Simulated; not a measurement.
# Cu2F6RhLi, LDA: a self-consistent calculation at fixed positions

Program: an electronic-structure code (development build), plane waves with its own PAW datasets. The cell is a known structure type with other elements put in, at an estimated volume. It was generated, and needn't be a real material.

## Input

Lengths are in Å, energies in eV and positions fractional. Keys for the starting density, mixing and convergence are left out.

```yaml
crystal:
  lattice:
    - [0.0, 3.69359257, 3.69359257]
    - [3.69359257, 0.0, 3.69359257]
    - [3.69359257, 3.69359257, 0.0]
  atoms:
    - { symbol: Cu, position: [0.25, 0.25, 0.25], spin: 1.0 }
    - { symbol: Cu, position: [0.75, 0.75, 0.75], spin: 1.0 }
    - { symbol: F, position: [0.762, 0.238, 0.238] }
    - { symbol: F, position: [0.238, 0.762, 0.238] }
    - { symbol: F, position: [0.238, 0.762, 0.762] }
    - { symbol: F, position: [0.762, 0.238, 0.762] }
    - { symbol: F, position: [0.238, 0.238, 0.762] }
    - { symbol: F, position: [0.762, 0.762, 0.238] }
    - { symbol: Rh, position: [0.0, 0.0, 0.0], spin: 1.0 }
    - { symbol: Li, position: [0.5, 0.5, 0.5] }
kpoints:
  mp_grid: { grid: [4, 4, 4], shift: [0.0, 0.0, 0.0] }
magnetization:
  spin_polarized: true
scf:
  occupations: { method: fermi_dirac }
hamiltonian:
  pseudopotentials: { kind: paw }
  xc: lda
basis:
  ecutwfc: 420
```

## Result

- Free energy: -24347.9313 eV per cell, -2434.7931 eV per atom (its zero depends on the PAW datasets)
- Energy extrapolated to zero smearing: -24347.8972 eV per cell
- Valence electrons: 100
- k-points at the start of the run: 8
- Spin: collinear, with every site's spin moment under 0.01 μB

Electrons near each atom are the smooth valence density's integral over a sphere (radii in Å: Cu 1.40, F 0.96, Rh 1.40, Li 1.40). The spheres may overlap, only waves up to 11 Å⁻¹ are summed, and the values aren't ionic charges.

| Atom | Electrons |
|---|---|
| Cu 1 | 17.95 |
| Cu 2 | 17.95 |
| F 3 | 6.83 |
| F 4 | 6.83 |
| F 5 | 6.83 |
| F 6 | 6.83 |
| F 7 | 6.83 |
| F 8 | 6.83 |
| Rh 9 | 19.50 |
| Li 10 | 4.03 |

Long-wave Fourier components of the smooth valence density, as its integral over the cell times exp(-iG·r), in electrons:

| h k l | d, Å | Re | Im |
|---|---|---|---|
| 0 0 1 | 4.265 | 13.7 | 0.00 |
| 0 1 0 | 4.265 | 13.7 | 0.00 |
| 1 0 0 | 4.265 | 13.7 | 0.00 |
| 1 1 1 | 4.265 | 13.7 | 0.00 |
| 0 1 1 | 3.694 | -5.27 | 0.00 |
| 1 0 1 | 3.694 | -5.27 | 0.00 |
| 1 1 0 | 3.694 | -5.27 | 0.00 |
| 0 1 -1 | 2.612 | 28.6 | 0.00 |
| 1 0 -1 | 2.612 | 28.6 | 0.00 |
| 1 1 2 | 2.612 | 28.6 | 0.00 |
| 1 2 1 | 2.612 | 28.6 | 0.00 |
| 1 -1 0 | 2.612 | 28.6 | 0.00 |
| 2 1 1 | 2.612 | 28.6 | 0.00 |
| 1 1 -1 | 2.227 | 5.63 | 0.00 |

This state isn't known to be the ground state.
